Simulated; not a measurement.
# MnPtSb, a composed functional: a self-consistent calculation at fixed positions

Program: an electronic-structure code (development build), plane waves with its own PAW datasets. The cell is a slab in vacuum. It was generated, and needn't be a real material.

## Input

Lengths are in Å, energies in eV and positions fractional. Keys for the starting density, mixing and convergence are left out.

```yaml
crystal:
  lattice:
    - [4.268399, 0.0, 0.0]
    - [2.131489, -3.712132, 0.0]
    - [0.0, 0.0, 19.05952707]
  atoms:
    - { symbol: Mn, position: [0.36325, 0.440041, 0.49331545] }
    - { symbol: Pt, position: [0.752914, 0.733048, 0.55402881] }
    - { symbol: Sb, position: [0.097877, 0.058199, 0.44597119] }
kpoints:
  mp_grid: { grid: [5, 5, 1], shift: [0.5, 0.0, 0.0] }
magnetization:
  spin_polarized: false
scf:
  occupations: { method: fermi_dirac }
  lower_state_search: "off"
hamiltonian:
  pseudopotentials: { kind: paw }
  xc: { exchange: r2scan, correlation: pbe }
efield:
  axis: 3
  dipole_correction: true
basis:
  ecutwfc: 500
```

## Result

- Free energy: -22932.4191 eV per cell, -7644.1397 eV per atom (its zero depends on the PAW datasets)
- Energy extrapolated to zero smearing: -22932.3339 eV per cell
- Valence electrons: 48
- k-points at the start of the run: 13
- Spin: not polarised

Electrons near each atom are the smooth valence density's integral over a sphere (radii in Å: Mn 1.40, Pt 1.40, Sb 1.40). The spheres may overlap, only waves up to 11 Å⁻¹ are summed, and the values aren't ionic charges.

| Atom | Electrons |
|---|---|
| Mn 1 | 14.39 |
| Pt 2 | 16.73 |
| Sb 3 | 13.07 |

Long-wave Fourier components of the smooth valence density, as its integral over the cell times exp(-iG·r), in electrons:

| h k l | d, Å | Re | Im |
|---|---|---|---|
| 0 0 1 | 19.059 | -45.5 | 0.38 |
| 0 0 2 | 9.530 | 38.5 | -0.66 |
| 0 0 3 | 6.353 | -28.8 | 0.74 |
| 0 0 4 | 4.765 | 18.2 | -0.53 |
| 0 0 5 | 3.812 | -8.62 | 0.01 |
| 0 1 0 | 3.712 | -2.59 | 4.81 |
| 1 0 0 | 3.702 | 1.10 | -1.93 |
| 1 1 0 | 3.699 | -3.22 | 1.31 |
| 0 1 1 | 3.644 | -2.51 | -7.38 |
| 0 1 -1 | 3.644 | 8.58 | -1.11 |
| 1 0 1 | 3.634 | -7.09 | -0.02 |
| 1 0 -1 | 3.634 | 5.92 | 4.65 |
| 1 1 1 | 3.631 | 0.83 | -8.04 |
| 1 1 -1 | 3.631 | 4.75 | 4.34 |

This state isn't known to be the ground state.
